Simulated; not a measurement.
# B2LuOs2, PBE: a self-consistent calculation at fixed positions

Program: an electronic-structure code (development build), plane waves with its own PAW datasets. The cell is a known structure type with other elements put in, at an estimated volume. It was generated, and needn't be a real material.

## Input

Lengths are in Å, energies in eV and positions fractional. Keys for the starting density, mixing and convergence are left out.

```yaml
crystal:
  lattice:
    - [0.0, 3.777543, 0.0]
    - [3.777543, 0.0, 0.0]
    - [1.888772, 1.888772, -4.389146]
  atoms:
    - { symbol: B, position: [0.75, 0.25, 0.5] }
    - { symbol: B, position: [0.25, 0.75, 0.5] }
    - { symbol: Lu, position: [0.0, 0.0, 0.0] }
    - { symbol: Os, position: [0.375, 0.375, 0.25] }
    - { symbol: Os, position: [0.625, 0.625, 0.75] }
kpoints:
  mp_grid: { grid: [5, 5, 4], shift: [0.5, 0.5, 0.0] }
magnetization:
  spin_polarized: false
scf:
  occupations: { method: fermi_dirac }
  lower_state_search: "off"
hamiltonian:
  pseudopotentials: { kind: paw }
  xc: pbe
basis:
  ecutwfc: 420
```

## Result

- Free energy: -37812.9117 eV per cell, -7562.5823 eV per atom (its zero depends on the PAW datasets)
- Energy extrapolated to zero smearing: -37812.8734 eV per cell
- Valence electrons: 63
- k-points at the start of the run: 33
- Spin: not polarised

Electrons near each atom are the smooth valence density's integral over a sphere (radii in Å: B 1.15, Lu 1.40, Os 1.40). The spheres may overlap, only waves up to 11 Å⁻¹ are summed, and the values aren't ionic charges.

| Atom | Electrons |
|---|---|
| B 1 | 3.09 |
| B 2 | 3.09 |
| Lu 3 | 23.18 |
| Os 4 | 15.66 |
| Os 5 | 15.66 |

Long-wave Fourier components of the smooth valence density, as its integral over the cell times exp(-iG·r), in electrons:

| h k l | d, Å | Re | Im |
|---|---|---|---|
| 0 0 1 | 4.389 | 16.4 | 0.00 |
| 0 1 0 | 3.470 | 3.89 | 0.00 |
| 0 1 1 | 3.470 | 3.89 | 0.00 |
| 1 0 0 | 3.470 | 3.89 | 0.00 |
| 1 0 1 | 3.470 | 3.89 | 0.00 |
| 1 1 1 | 2.671 | 29.6 | 0.00 |
| 1 -1 0 | 2.671 | 29.6 | 0.00 |
| 0 1 2 | 2.313 | 23.6 | 0.00 |
| 0 1 -1 | 2.313 | 23.6 | 0.00 |
| 1 0 2 | 2.313 | 23.6 | 0.00 |
| 1 0 -1 | 2.313 | 23.6 | 0.00 |
| 1 1 0 | 2.282 | 15.8 | 0.00 |
| 1 1 2 | 2.282 | 15.8 | 0.00 |
| 1 -1 1 | 2.282 | 15.8 | 0.00 |

This state isn't known to be the ground state.
